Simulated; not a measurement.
# As2Rh2La2, a composed functional: a self-consistent calculation at fixed positions

Program: an electronic-structure code (development build), plane waves with its own PAW datasets. The cell is strained, with displaced atoms. It was generated, and needn't be a real material.

## Input

Lengths are in Å, energies in eV and positions fractional. Keys for the starting density, mixing and convergence are left out.

```yaml
crystal:
  lattice:
    - [-0.070053, 4.142797, 0.060343]
    - [4.083299, -0.070053, 0.127255]
    - [1.779436, 1.928643, -7.219462]
  atoms:
    - { symbol: As, position: [0.023802, 0.996233, 0.000546] }
    - { symbol: As, position: [0.745567, 0.254506, 0.50087] }
    - { symbol: Rh, position: [0.159783, 0.178502, 0.674838] }
    - { symbol: Rh, position: [0.924067, 0.434102, 0.173811] }
    - { symbol: La, position: [0.574139, 0.612516, 0.828511] }
    - { symbol: La, position: [0.349548, 0.853229, 0.343165] }
kpoints:
  mp_grid: { grid: [3, 3, 2], shift: [0, 0, 0] }
magnetization:
  spin_polarized: false
scf:
  occupations: { method: fermi_dirac }
hamiltonian:
  pseudopotentials: { kind: paw }
  xc:
    exchange: pbe
    correlation: pbe
    exx: [{ coeff: 0.28, omega: 0.825 }, { coeff: 0.068 }]
basis:
  ecutwfc: 420
```

## Result

The hybrid ran on the mesh above. Its free energy and density were then corrected to a 5×5×3 mesh, by adding the change that a PBE run showed between the two meshes.

- Free energy: -35040.9432 eV per cell, -5840.1572 eV per atom (its zero depends on the PAW datasets)
- Valence electrons: 86
- k-points at the start of the run: 10
- Spin: not polarised

Electrons near each atom are the smooth valence density's integral over a sphere (radii in Å: As 1.40, Rh 1.40, La 1.40). The spheres may overlap, only waves up to 11 Å⁻¹ are summed, and the values aren't ionic charges.

| Atom | Electrons |
|---|---|
| As 1 | 14.52 |
| As 2 | 14.54 |
| Rh 3 | 16.62 |
| Rh 4 | 16.59 |
| La 5 | 8.25 |
| La 6 | 8.24 |

Long-wave Fourier components of the smooth valence density, as its integral over the cell times exp(-iG·r), in electrons:

| h k l | d, Å | Re | Im |
|---|---|---|---|
| 0 0 1 | 7.300 | -0.63 | 0.49 |
| 1 0 0 | 4.015 | 21.1 | 2.89 |
| 0 1 0 | 3.991 | 4.28 | -19.9 |
| 1 0 1 | 3.951 | 22.2 | -7.73 |
| 0 1 1 | 3.863 | 6.33 | 22.6 |
| 0 0 2 | 3.650 | 3.16 | -11.0 |
| 0 1 -1 | 3.226 | -4.91 | 4.34 |
| 1 0 -1 | 3.202 | 3.73 | 2.49 |
| 1 0 2 | 3.106 | 2.00 | -6.77 |
| 0 1 2 | 3.032 | -3.23 | -0.36 |
| 1 -1 0 | 2.957 | -0.30 | -0.90 |
| 1 1 1 | 2.854 | 0.24 | 0.70 |
| 1 -1 1 | 2.764 | 10.8 | 21.9 |
| 1 1 0 | 2.719 | 9.55 | -23.4 |

This state isn't known to be the ground state.
